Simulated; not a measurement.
# Zr, PBE: a self-consistent calculation at fixed positions

Program: an electronic-structure code (development build), plane waves with its own PAW datasets. The system is an isolated atom, molecule or cluster in a periodic box.

## Input

Lengths are in Å, energies in eV and positions fractional. Keys for the starting density, mixing and convergence are left out.

```yaml
crystal:
  lattice:
    - [9.127377, 0.0, 0.0]
    - [0.0, 9.439002, 0.0]
    - [0.0, 0.0, 9.683439]
  atoms:
    - { symbol: Zr, position: [0.5, 0.5, 0.5], spin: 2.0 }
kpoints:
  mp_grid: { grid: [1, 1, 1], shift: [0.0, 0.0, 0.0] }
magnetization:
  spin_polarized: true
scf:
  occupations: { method: fermi_dirac }
hamiltonian:
  pseudopotentials: { kind: paw }
  xc: pbe
basis:
  ecutwfc: 420
```

## Result

- Free energy: -4177.7038 eV per cell, -4177.7038 eV per atom (its zero depends on the PAW datasets)
- Energy extrapolated to zero smearing: -4177.6220 eV per cell
- Valence electrons: 12
- k-points at the start of the run: 1 (the crystal's symmetry wasn't imposed)
- Spin: collinear
- Total spin moment of the cell: about 3.5 μB

Electrons near each atom are the smooth valence density's integral over a sphere (radii in Å: Zr 1.40). The spheres may overlap, only waves up to 11 Å⁻¹ are summed, and the values aren't ionic charges. The spin moments are the program's own, from other spheres that don't overlap.

| Atom | Electrons | Spin moment, μB |
|---|---|---|
| Zr 1 | 9.91 | 3.50 |

Long-wave Fourier components of the smooth valence density, as its integral over the cell times exp(-iG·r), in electrons:

| h k l | d, Å | Re | Im |
|---|---|---|---|
| 0 0 1 | 9.683 | -11.0 | 0.00 |
| 0 1 0 | 9.439 | -10.9 | 0.00 |
| 1 0 0 | 9.127 | -10.8 | 0.00 |
| 0 1 1 | 6.759 | 10.1 | 0.00 |
| 0 1 -1 | 6.759 | 10.1 | 0.00 |
| 1 0 1 | 6.642 | 10.0 | 0.00 |
| 1 0 -1 | 6.642 | 10.0 | 0.00 |
| 1 1 0 | 6.561 | 9.95 | 0.00 |
| 1 -1 0 | 6.561 | 9.97 | 0.00 |
| 1 1 1 | 5.432 | -9.27 | 0.00 |
| 1 1 -1 | 5.432 | -9.27 | 0.00 |
| 1 -1 1 | 5.432 | -9.23 | 0.00 |
| 1 -1 -1 | 5.432 | -9.23 | 0.00 |
| 0 0 2 | 4.842 | 8.77 | 0.00 |

This state isn't known to be the ground state.
